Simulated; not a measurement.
# IAs4O6K, PBE: a self-consistent calculation at fixed positions

Program: an electronic-structure code (development build), plane waves with its own PAW datasets. The cell matches entry 1539001 of the Crystallography Open Database, at 1.034 times its volume per atom.

## Input

Lengths are in Å, energies in eV and positions fractional. Keys for the starting density, mixing and convergence are left out.

```yaml
crystal:
  lattice:
    - [2.669689, 4.624037, 0.0]
    - [-2.669689, 4.624037, 0.0]
    - [0.0, 0.0, 9.270358]
  atoms:
    - { symbol: I, position: [0.0, 0.0, 0.0] }
    - { symbol: As, position: [0.3333, 0.3334, 0.21503] }
    - { symbol: As, position: [0.6666, 0.6667, 0.21503] }
    - { symbol: As, position: [0.3333, 0.3334, 0.78497] }
    - { symbol: As, position: [0.6667, 0.6667, 0.78497] }
    - { symbol: O, position: [0.5, 0.5, 0.3209] }
    - { symbol: O, position: [0.5, 0.0, 0.3209] }
    - { symbol: O, position: [0.0, 0.5, 0.3209] }
    - { symbol: O, position: [0.0, 0.5, 0.6791] }
    - { symbol: O, position: [0.5, 0.0, 0.6791] }
    - { symbol: O, position: [0.5, 0.5, 0.6791] }
    - { symbol: K, position: [0.0, 0.0, 0.5] }
kpoints:
  mp_grid: { grid: [4, 4, 2], shift: [0.0, 0.0, 0.0] }
magnetization:
  spin_polarized: false
scf:
  occupations: { method: fermi_dirac }
  lower_state_search: "off"
hamiltonian:
  pseudopotentials: { kind: paw }
  xc: pbe
basis:
  ecutwfc: 420
```

## Result

- Free energy: -31880.3549 eV per cell, -2656.6962 eV per atom (its zero depends on the PAW datasets)
- Energy extrapolated to zero smearing: -31880.3549 eV per cell
- Valence electrons: 122
- k-points at the start of the run: 14
- Spin: not polarised

Electrons near each atom are the smooth valence density's integral over a sphere (radii in Å: I 1.40, As 1.40, O 0.95, K 1.40). The spheres may overlap, only waves up to 11 Å⁻¹ are summed, and the values aren't ionic charges.

| Atom | Electrons |
|---|---|
| I 1 | 15.11 |
| As 2 | 14.89 |
| As 3 | 14.89 |
| As 4 | 14.89 |
| As 5 | 14.89 |
| O 6 | 5.75 |
| O 7 | 5.75 |
| O 8 | 5.75 |
| O 9 | 5.75 |
| O 10 | 5.75 |
| O 11 | 5.75 |
| K 12 | 7.78 |

Long-wave Fourier components of the smooth valence density, as the integral over the cell of the density times exp(-iG·r), in electrons:

| h k l | d, Å | Re | Im |
|---|---|---|---|
| 0 0 1 | 9.270 | 4.97 | 0.00 |
| 0 0 2 | 4.635 | -43.6 | 0.00 |
| 1 0 0 | 4.624 | -14.9 | 0.00 |
| 1 1 0 | 4.624 | -14.9 | 0.00 |
| 0 1 0 | 4.624 | -14.9 | 0.01 |
| 1 0 1 | 4.138 | 5.61 | 0.01 |
| 1 0 -1 | 4.138 | 5.61 | -0.01 |
| 1 1 1 | 4.138 | 5.61 | -0.01 |
| 1 1 -1 | 4.138 | 5.61 | 0.01 |
| 0 1 1 | 4.138 | 5.61 | 0.00 |
| 0 1 -1 | 4.138 | 5.61 | 0.00 |
| 1 0 2 | 3.274 | 40.9 | 0.01 |
| 1 0 -2 | 3.274 | 40.9 | 0.00 |
| 1 1 2 | 3.274 | 40.9 | -0.01 |

This state isn't known to be the ground state.
